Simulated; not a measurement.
# Cs4Si2As4, PBE: a self-consistent calculation at fixed positions

Program: an electronic-structure code (development build), plane waves with its own PAW datasets. The cell is strained, with displaced atoms. It was generated, and needn't be a real material.

## Input

Lengths are in Å, energies in eV and positions fractional. Keys for the starting density, mixing and convergence are left out.

```yaml
crystal:
  lattice:
    - [-0.097671, -0.085935, 6.440807]
    - [7.016414, -3.901158, 3.161347]
    - [7.203181, 4.070913, -3.380802]
  atoms:
    - { symbol: Cs, position: [0.320573, 0.040195, 0.670699] }
    - { symbol: Cs, position: [0.6287, 0.000705, 0.322065] }
    - { symbol: Cs, position: [0.158633, 0.679599, 0.009223] }
    - { symbol: Cs, position: [0.843254, 0.317728, 0.963106] }
    - { symbol: Si, position: [0.236858, 0.534389, 0.491192] }
    - { symbol: Si, position: [0.731641, 0.467427, 0.525832] }
    - { symbol: As, position: [0.331624, 0.73859, 0.432304] }
    - { symbol: As, position: [0.642658, 0.287197, 0.554479] }
    - { symbol: As, position: [0.210542, 0.441186, 0.739883] }
    - { symbol: As, position: [0.862395, 0.569029, 0.252188] }
kpoints:
  mp_grid: { grid: [4, 3, 3], shift: [0.0, 0.5, 0.0] }
magnetization:
  spin_polarized: false
scf:
  occupations: { method: fermi_dirac }
  lower_state_search: "off"
hamiltonian:
  pseudopotentials: { kind: paw }
  xc: pbe
basis:
  ecutwfc: 420
```

## Result

- Free energy: -43379.2607 eV per cell, -4337.9261 eV per atom (its zero depends on the PAW datasets)
- Energy extrapolated to zero smearing: -43379.2587 eV per cell
- Valence electrons: 104
- k-points at the start of the run: 19
- Spin: not polarised

Electrons near each atom are the smooth valence density's integral over a sphere (radii in Å: Cs 1.40, Si 1.40, As 1.40). The spheres may overlap, only waves up to 11 Å⁻¹ are summed, and the values aren't ionic charges.

| Atom | Electrons |
|---|---|
| Cs 1 | 6.70 |
| Cs 2 | 6.69 |
| Cs 3 | 6.70 |
| Cs 4 | 6.71 |
| Si 5 | 4.06 |
| Si 6 | 4.25 |
| As 7 | 14.46 |
| As 8 | 14.73 |
| As 9 | 14.17 |
| As 10 | 14.04 |

Long-wave Fourier components of the smooth valence density, as its integral over the cell times exp(-iG·r), in electrons:

| h k l | d, Å | Re | Im |
|---|---|---|---|
| 0 1 1 | 7.106 | 23.6 | -0.86 |
| 0 0 1 | 6.960 | -25.6 | 0.29 |
| 0 1 0 | 6.828 | -28.0 | -0.60 |
| 1 0 -1 | 5.931 | 1.81 | 5.55 |
| 1 1 0 | 5.798 | 3.75 | 5.14 |
| 1 1 -1 | 5.050 | -2.11 | -4.78 |
| 1 0 0 | 4.924 | -3.05 | -4.88 |
| 1 0 -2 | 4.192 | -16.7 | 2.36 |
| 0 1 2 | 4.102 | -9.33 | 1.01 |
| 1 -1 -1 | 4.064 | 19.5 | -4.44 |
| 1 2 0 | 4.044 | 10.7 | -6.73 |
| 1 1 1 | 4.031 | -23.4 | 3.55 |
| 0 2 1 | 4.021 | -12.0 | -1.52 |
| 0 1 -1 | 3.941 | -20.5 | 2.52 |

This state isn't known to be the ground state.
